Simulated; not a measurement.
# Cl, PBE: a self-consistent calculation at fixed positions

Program: an electronic-structure code (development build), plane waves with its own PAW datasets. The system is an isolated atom, molecule or cluster in a periodic box.

## Input

Lengths are in Å, energies in eV and positions fractional. Keys for the starting density, mixing and convergence are left out.

```yaml
crystal:
  lattice:
    - [10.054987, 0.0, 0.0]
    - [0.0, 10.054987, 0.0]
    - [0.0, 0.0, 10.054987]
  atoms:
    - { symbol: Cl, position: [0.5, 0.5, 0.5], spin: 1.0 }
kpoints:
  mp_grid: { grid: [1, 1, 1], shift: [0.0, 0.0, 0.0] }
magnetization:
  spin_polarized: true
scf:
  occupations: { method: gaussian, width: 0.0372 }
hamiltonian:
  pseudopotentials: { kind: paw }
  xc: pbe
basis:
  ecutwfc: 420
```

## Result

- Free energy: -1078.0161 eV per cell, -1078.0161 eV per atom (its zero depends on the PAW datasets)
- Energy extrapolated to zero smearing: -1078.0161 eV per cell
- Valence electrons: 7
- k-points at the start of the run: 1 (the crystal's symmetry wasn't imposed)
- Spin: collinear
- Total spin moment of the cell: about 1.0 μB

Electrons near each atom are the smooth valence density's integral over a sphere (radii in Å: Cl 1.28). The spheres may overlap, only waves up to 11 Å⁻¹ are summed, and the values aren't ionic charges. The spin moments are the program's own, from other spheres that don't overlap.

| Atom | Electrons | Spin moment, μB |
|---|---|---|
| Cl 1 | 5.82 | 1.00 |

Long-wave Fourier components of the smooth valence density, as its integral over the cell times exp(-iG·r), in electrons:

| h k l | d, Å | Re | Im |
|---|---|---|---|
| 0 0 1 | 10.055 | -6.55 | 0.00 |
| 0 1 0 | 10.055 | -6.54 | 0.00 |
| 1 0 0 | 10.055 | -6.55 | 0.00 |
| 0 1 1 | 7.110 | 6.08 | 0.00 |
| 0 1 -1 | 7.110 | 6.17 | 0.00 |
| 1 0 1 | 7.110 | 6.07 | 0.00 |
| 1 0 -1 | 7.110 | 6.18 | 0.00 |
| 1 1 0 | 7.110 | 6.16 | 0.00 |
| 1 -1 0 | 7.110 | 6.07 | 0.00 |
| 1 1 1 | 5.805 | -5.68 | 0.00 |
| 1 1 -1 | 5.805 | -5.87 | 0.00 |
| 1 -1 1 | 5.805 | -5.68 | 0.00 |
| 1 -1 -1 | 5.805 | -5.70 | 0.00 |
| 0 0 2 | 5.027 | 5.38 | 0.00 |

This state isn't known to be the ground state.
